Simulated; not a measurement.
# Sn2Cd2Se8Li4, revPBE: a self-consistent calculation at fixed positions

Program: an electronic-structure code (development build), plane waves with its own PAW datasets. The cell is a known structure type with other elements put in, at an estimated volume, with no exact symmetry. It was generated, and needn't be a real material.

## Input

Lengths are in Å, energies in eV and positions fractional. Keys for the starting density, mixing and convergence are left out.

```yaml
crystal:
  lattice:
    - [8.16951957, -0.27528743, -0.03782225]
    - [-0.24113093, 7.48169497, 0.02593327]
    - [-0.03084746, 0.02414776, 6.89521034]
  atoms:
    - { symbol: Sn, position: [0.47885, 0.169815, 0.818573] }
    - { symbol: Sn, position: [0.022686, 0.825461, 0.328501] }
    - { symbol: Cd, position: [0.489931, 0.838696, 0.299958] }
    - { symbol: Cd, position: [0.015464, 0.176194, 0.801949] }
    - { symbol: Se, position: [0.485622, 0.1902, 0.172647] }
    - { symbol: Se, position: [0.012585, 0.836756, 0.661806] }
    - { symbol: Se, position: [0.519821, 0.853371, 0.699865] }
    - { symbol: Se, position: [0.043888, 0.184084, 0.234069] }
    - { symbol: Se, position: [0.240332, 0.326191, 0.677936] }
    - { symbol: Se, position: [0.221512, 0.655917, 0.163295] }
    - { symbol: Se, position: [0.723047, 0.363438, 0.700402] }
    - { symbol: Se, position: [0.763822, 0.691597, 0.182878] }
    - { symbol: Li, position: [0.297149, 0.360159, 0.32867] }
    - { symbol: Li, position: [0.259821, 0.694663, 0.797984] }
    - { symbol: Li, position: [0.736665, 0.357692, 0.298559] }
    - { symbol: Li, position: [0.767622, 0.678845, 0.811749] }
kpoints:
  mp_grid: { grid: [3, 3, 3], shift: [0.5, 0.5, 0.0] }
magnetization:
  spin_polarized: false
scf:
  occupations: { method: fermi_dirac }
  lower_state_search: "off"
hamiltonian:
  pseudopotentials: { kind: paw }
  xc: revpbe
basis:
  ecutwfc: 420
```

## Result

- Free energy: -73199.8210 eV per cell, -4574.9888 eV per atom (its zero depends on the PAW datasets)
- Energy extrapolated to zero smearing: -73199.8208 eV per cell
- Valence electrons: 208
- k-points at the start of the run: 14
- Spin: not polarised

Electrons near each atom are the smooth valence density's integral over a sphere (radii in Å: Sn 1.40, Cd 1.40, Se 1.40, Li 1.40). The spheres may overlap, only waves up to 11 Å⁻¹ are summed, and the values aren't ionic charges.

| Atom | Electrons |
|---|---|
| Sn 1 | 12.35 |
| Sn 2 | 12.45 |
| Cd 3 | 18.65 |
| Cd 4 | 18.79 |
| Se 5 | 15.16 |
| Se 6 | 15.26 |
| Se 7 | 15.06 |
| Se 8 | 14.94 |
| Se 9 | 15.29 |
| Se 10 | 15.15 |
| Se 11 | 15.04 |
| Se 12 | 15.11 |
| Li 13 | 2.98 |
| Li 14 | 2.75 |
| Li 15 | 2.59 |
| Li 16 | 2.80 |

Long-wave Fourier components of the smooth valence density, as its integral over the cell times exp(-iG·r), in electrons:

| h k l | d, Å | Re | Im |
|---|---|---|---|
| 1 0 0 | 8.156 | 1.04 | -11.1 |
| 0 1 0 | 7.469 | 22.4 | -1.13 |
| 0 0 1 | 6.895 | -1.96 | 0.40 |
| 1 -1 0 | 5.698 | 6.31 | -0.93 |
| 1 1 0 | 5.336 | -11.7 | -8.25 |
| 1 0 -1 | 5.288 | -0.31 | -6.29 |
| 1 0 1 | 5.243 | -9.18 | 6.34 |
| 0 1 1 | 5.083 | 32.3 | -11.6 |
| 0 1 -1 | 5.050 | -40.1 | -13.1 |
| 1 -1 -1 | 4.417 | -3.90 | -6.53 |
| 1 -1 1 | 4.369 | -3.42 | 4.71 |
| 1 1 -1 | 4.222 | -8.10 | -3.11 |
| 1 1 1 | 4.218 | 1.04 | 8.90 |
| 2 0 0 | 4.078 | 41.0 | -17.4 |

This state isn't known to be the ground state.
